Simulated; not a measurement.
# Cs2Ho2Cd2Te6, PBE: a self-consistent calculation at fixed positions

Program: an electronic-structure code (development build), plane waves with its own PAW datasets. The cell is a slab in vacuum. It was generated, and needn't be a real material.

## Input

Lengths are in Å, energies in eV and positions fractional. Keys for the starting density, mixing and convergence are left out.

```yaml
crystal:
  lattice:
    - [12.244193, 0.0, 0.0]
    - [1.010634, -9.085487, 0.0]
    - [0.0, 0.0, 15.664465]
  atoms:
    - { symbol: Cs, position: [0.701588, 0.511561, 0.006623] }
    - { symbol: Cs, position: [0.356961, 0.590521, 0.219589] }
    - { symbol: Ho, position: [0.548743, 0.055035, 0.095966] }
    - { symbol: Ho, position: [0.083946, 0.104213, 0.24304] }
    - { symbol: Cd, position: [0.266025, 0.943611, 0.077235] }
    - { symbol: Cd, position: [0.843188, 0.156709, 0.163797] }
    - { symbol: Te, position: [0.449421, 0.767409, 0.034527] }
    - { symbol: Te, position: [0.985176, 0.277447, 0.094588] }
    - { symbol: Te, position: [0.645903, 0.319806, 0.207531] }
    - { symbol: Te, position: [0.098398, 0.803901, 0.117764] }
    - { symbol: Te, position: [0.296686, 0.204734, 0.150554] }
    - { symbol: Te, position: [0.761866, 0.921883, 0.055256] }
kpoints:
  mp_grid: { grid: [2, 2, 1], shift: [0.5, 0.5, 0.0] }
magnetization:
  spin_polarized: false
scf:
  occupations: { method: fermi_dirac }
  lower_state_search: "off"
hamiltonian:
  pseudopotentials: { kind: paw }
  xc: pbe
basis:
  ecutwfc: 420
```

## Result

- Free energy: -92369.4864 eV per cell, -7697.4572 eV per atom (its zero depends on the PAW datasets)
- Energy extrapolated to zero smearing: -92368.6899 eV per cell
- Valence electrons: 196
- k-points at the start of the run: 2
- Spin: not polarised

Electrons near each atom are the smooth valence density's integral over a sphere (radii in Å: Cs 1.40, Ho 1.40, Cd 1.40, Te 1.40). The spheres may overlap, only waves up to 11 Å⁻¹ are summed, and the values aren't ionic charges.

| Atom | Electrons |
|---|---|
| Cs 1 | 6.68 |
| Cs 2 | 6.68 |
| Ho 3 | 18.85 |
| Ho 4 | 18.89 |
| Cd 5 | 18.84 |
| Cd 6 | 18.88 |
| Te 7 | 14.14 |
| Te 8 | 14.21 |
| Te 9 | 14.09 |
| Te 10 | 14.08 |
| Te 11 | 14.13 |
| Te 12 | 14.10 |

Long-wave Fourier components of the smooth valence density, as its integral over the cell times exp(-iG·r), in electrons:

| h k l | d, Å | Re | Im |
|---|---|---|---|
| 0 0 1 | 15.665 | 124 | -123 |
| 1 0 0 | 12.169 | -0.09 | -5.14 |
| 1 0 1 | 9.610 | -18.9 | -10.2 |
| 1 0 -1 | 9.610 | -2.00 | 12.0 |
| 0 1 0 | 9.085 | 63.2 | -29.5 |
| 0 1 1 | 7.859 | 4.67 | -39.2 |
| 0 1 -1 | 7.859 | 83.5 | 40.4 |
| 0 0 2 | 7.832 | 4.06 | -121 |
| 1 1 0 | 7.700 | 31.4 | -32.4 |
| 1 -1 0 | 6.923 | -12.7 | 7.17 |
| 1 1 1 | 6.910 | -10.1 | -50.5 |
| 1 1 -1 | 6.910 | 20.0 | 11.0 |
| 1 0 2 | 6.586 | -28.1 | 4.79 |
| 1 0 -2 | 6.586 | -16.8 | 8.69 |

This state isn't known to be the ground state.
